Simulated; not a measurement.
# TaF5, PBEsol: a self-consistent calculation at fixed positions

Program: an electronic-structure code (development build), plane waves with its own PAW datasets. The cell is a known structure type with other elements put in, at an estimated volume. It was generated, and needn't be a real material.

## Input

Lengths are in Å, energies in eV and positions fractional. Keys for the starting density, mixing and convergence are left out.

```yaml
crystal:
  lattice:
    - [0.0, 0.0, 4.29834]
    - [3.133846, -3.133846, 2.14917]
    - [3.133846, 3.133846, -2.14917]
  atoms:
    - { symbol: Ta, position: [0.0, 0.0, 0.0] }
    - { symbol: F, position: [0.113, 0.172, 0.398] }
    - { symbol: F, position: [0.285, 0.602, 0.172] }
    - { symbol: F, position: [0.887, 0.828, 0.602] }
    - { symbol: F, position: [0.715, 0.398, 0.828] }
    - { symbol: F, position: [0.5, 0.0, 0.0] }
kpoints:
  mp_grid: { grid: [5, 4, 4], shift: [0.0, 0.0, 0.0] }
magnetization:
  spin_polarized: false
scf:
  occupations: { method: fermi_dirac }
  lower_state_search: "off"
hamiltonian:
  pseudopotentials: { kind: paw }
  xc: pbesol
basis:
  ecutwfc: 420
```

## Result

- Free energy: -13813.1130 eV per cell, -2302.1855 eV per atom (its zero depends on the PAW datasets)
- Energy extrapolated to zero smearing: -13813.1130 eV per cell
- Valence electrons: 48
- k-points at the start of the run: 42
- Spin: not polarised

Electrons near each atom are the smooth valence density's integral over a sphere (radii in Å: Ta 1.40, F 0.96). The spheres may overlap, only waves up to 11 Å⁻¹ are summed, and the values aren't ionic charges.

| Atom | Electrons |
|---|---|
| Ta 1 | 11.56 |
| F 2 | 6.69 |
| F 3 | 6.69 |
| F 4 | 6.69 |
| F 5 | 6.69 |
| F 6 | 6.69 |

Long-wave Fourier components of the smooth valence density, as its integral over the cell times exp(-iG·r), in electrons:

| h k l | d, Å | Re | Im |
|---|---|---|---|
| 0 0 1 | 4.432 | 10.7 | 0.00 |
| 0 1 0 | 4.432 | 10.7 | 0.00 |
| 1 0 0 | 3.545 | 7.95 | 0.00 |
| 1 0 -1 | 3.545 | 7.95 | 0.00 |
| 1 1 0 | 3.545 | 7.95 | 0.00 |
| 1 1 -1 | 3.545 | 7.95 | 0.00 |
| 0 1 1 | 3.134 | 3.70 | 0.00 |
| 0 1 -1 | 3.134 | 3.70 | 0.00 |
| 1 0 1 | 2.348 | -18.1 | 0.00 |
| 1 0 -2 | 2.348 | 4.76 | 0.00 |
| 1 1 1 | 2.348 | 4.76 | 0.00 |
| 1 1 -2 | 2.348 | -18.1 | 0.00 |
| 1 2 0 | 2.348 | -18.1 | 0.00 |
| 1 2 -1 | 2.348 | 4.76 | 0.00 |

This state isn't known to be the ground state.
